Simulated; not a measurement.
# Tm2O8Te2, PBE: a self-consistent calculation at fixed positions

Program: an electronic-structure code (development build), plane waves with its own PAW datasets. The cell is a known structure type with other elements put in, then strained and with its atoms displaced. It was generated, and needn't be a real material.

## Input

Lengths are in Å, energies in eV and positions fractional. Keys for the starting density, mixing and convergence are left out.

```yaml
crystal:
  lattice:
    - [-4.012113, 3.844749, 3.401406]
    - [3.927322, -3.812854, 3.268654]
    - [3.846399, 3.647139, -3.365119]
  atoms:
    - { symbol: Tm, position: [0.84349, 0.115493, 0.726953] }
    - { symbol: Tm, position: [0.135706, 0.897833, 0.242183] }
    - { symbol: O, position: [0.63966, 0.207935, 0.441454] }
    - { symbol: O, position: [0.23998, 0.287785, 0.583465] }
    - { symbol: O, position: [0.268304, 0.206197, 0.077192] }
    - { symbol: O, position: [0.210657, 0.617098, 0.928565] }
    - { symbol: O, position: [0.345849, 0.78598, 0.558707] }
    - { symbol: O, position: [0.800525, 0.361849, 0.032014] }
    - { symbol: O, position: [0.758414, 0.804162, 0.943372] }
    - { symbol: O, position: [0.806206, 0.725514, 0.427202] }
    - { symbol: Te, position: [0.640943, 0.400804, 0.275989] }
    - { symbol: Te, position: [0.370248, 0.632529, 0.717557] }
kpoints:
  mp_grid: { grid: [4, 4, 4], shift: [0.0, 0.0, 0.0] }
magnetization:
  spin_polarized: false
scf:
  occupations: { method: fermi_dirac }
  lower_state_search: "off"
hamiltonian:
  pseudopotentials: { kind: paw }
  xc: pbe
basis:
  ecutwfc: 420
```

## Result

- Free energy: -44318.1847 eV per cell, -3693.1821 eV per atom (its zero depends on the PAW datasets)
- Energy extrapolated to zero smearing: -44317.7508 eV per cell
- Valence electrons: 126
- k-points at the start of the run: 36
- Spin: not polarised

Electrons near each atom are the smooth valence density's integral over a sphere (radii in Å: Tm 1.40, O 0.95, Te 1.40). The spheres may overlap, only waves up to 11 Å⁻¹ are summed, and the values aren't ionic charges.

| Atom | Electrons |
|---|---|
| Tm 1 | 20.78 |
| Tm 2 | 20.77 |
| O 3 | 5.80 |
| O 4 | 5.76 |
| O 5 | 5.70 |
| O 6 | 5.64 |
| O 7 | 6.05 |
| O 8 | 5.54 |
| O 9 | 5.63 |
| O 10 | 5.95 |
| Te 11 | 15.71 |
| Te 12 | 16.00 |

Long-wave Fourier components of the smooth valence density, as its integral over the cell times exp(-iG·r), in electrons:

| h k l | d, Å | Re | Im |
|---|---|---|---|
| 1 -1 0 | 5.510 | -0.77 | -1.06 |
| 0 0 1 | 5.277 | -5.82 | 0.70 |
| 1 0 -1 | 5.122 | 14.0 | 0.89 |
| 1 0 0 | 5.001 | 5.46 | 1.48 |
| 0 1 0 | 4.998 | 7.76 | 0.05 |
| 0 1 -1 | 4.958 | -5.44 | 1.77 |
| 1 -1 -1 | 3.883 | 64.2 | 3.82 |
| 1 -1 1 | 3.743 | -60.5 | -8.42 |
| 1 1 -1 | 3.334 | 4.85 | -2.41 |
| 2 -1 -1 | 3.140 | -3.75 | 1.42 |
| 2 -1 0 | 3.074 | 0.10 | -4.50 |
| 1 -2 0 | 3.072 | 1.96 | -2.14 |
| 1 0 -2 | 3.042 | 7.49 | 2.12 |
| 1 -2 1 | 3.027 | 0.31 | -4.55 |

This state isn't known to be the ground state.
